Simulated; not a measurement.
# PbCdN3O6, PBE: a self-consistent calculation at fixed positions

Program: an electronic-structure code (development build), plane waves with its own PAW datasets. The cell is disordered. It was generated, and needn't be a real material.

## Input

Lengths are in Å, energies in eV and positions fractional. Keys for the starting density, mixing and convergence are left out.

```yaml
crystal:
  lattice:
    - [5.947848, -0.519716, -0.536563]
    - [0.414021, 4.509399, -0.586831]
    - [1.144149, 0.637646, 5.706557]
  atoms:
    - { symbol: Pb, position: [0.401283, 0.49843, 0.058669] }
    - { symbol: Cd, position: [0.920392, 0.2187, 0.927659] }
    - { symbol: "N", position: [0.800381, 0.714218, 0.186731] }
    - { symbol: "N", position: [0.872578, 0.438492, 0.480573] }
    - { symbol: "N", position: [0.730969, 0.740034, 0.750356] }
    - { symbol: O, position: [0.052003, 0.970624, 0.324592] }
    - { symbol: O, position: [0.370085, 0.886654, 0.446827] }
    - { symbol: O, position: [0.216167, 0.310129, 0.480959] }
    - { symbol: O, position: [0.518003, 0.459293, 0.580785] }
    - { symbol: O, position: [0.117312, 0.705826, 0.729645] }
    - { symbol: O, position: [0.648434, 0.147062, 0.327051] }
kpoints:
  mp_grid: { grid: [3, 4, 3], shift: [0.5, 0.5, 0.0] }
magnetization:
  spin_polarized: false
scf:
  occupations: { method: fermi_dirac }
  lower_state_search: "off"
hamiltonian:
  pseudopotentials: { kind: paw }
  xc: pbe
basis:
  ecutwfc: 420
```

## Result

- Free energy: -24681.0412 eV per cell, -2243.7310 eV per atom (its zero depends on the PAW datasets)
- Energy extrapolated to zero smearing: -24680.8983 eV per cell
- Valence electrons: 85
- k-points at the start of the run: 18
- Spin: not polarised

Electrons near each atom are the smooth valence density's integral over a sphere (radii in Å: Pb 1.40, Cd 1.40, N 1.02, O 0.95). The spheres may overlap, only waves up to 11 Å⁻¹ are summed, and the values aren't ionic charges.

| Atom | Electrons |
|---|---|
| Pb 1 | 11.70 |
| Cd 2 | 18.35 |
| N 3 | 4.15 |
| N 4 | 4.05 |
| N 5 | 4.15 |
| O 6 | 5.18 |
| O 7 | 5.11 |
| O 8 | 5.18 |
| O 9 | 5.19 |
| O 10 | 5.22 |
| O 11 | 5.19 |

Long-wave Fourier components of the smooth valence density, as its integral over the cell times exp(-iG·r), in electrons:

| h k l | d, Å | Re | Im |
|---|---|---|---|
| 1 0 0 | 5.965 | 8.14 | 3.81 |
| 0 0 1 | 5.827 | 2.39 | -0.62 |
| 0 1 0 | 4.566 | -8.05 | -10.4 |
| 1 0 1 | 4.387 | 6.39 | 15.4 |
| 1 0 -1 | 3.980 | 10.2 | -0.13 |
| 1 1 0 | 3.654 | 16.2 | -4.92 |
| 1 -1 0 | 3.598 | 5.23 | 11.7 |
| 0 1 -1 | 3.597 | -3.31 | -1.24 |
| 0 1 1 | 3.591 | -3.85 | -13.0 |
| 1 1 1 | 3.180 | 16.1 | -0.33 |
| 1 -1 1 | 3.147 | -0.73 | 13.8 |
| 1 1 -1 | 3.017 | 7.03 | -2.76 |
| 1 -1 -1 | 2.983 | 8.30 | 19.7 |
| 2 0 0 | 2.983 | 6.45 | 12.8 |

This state isn't known to be the ground state.
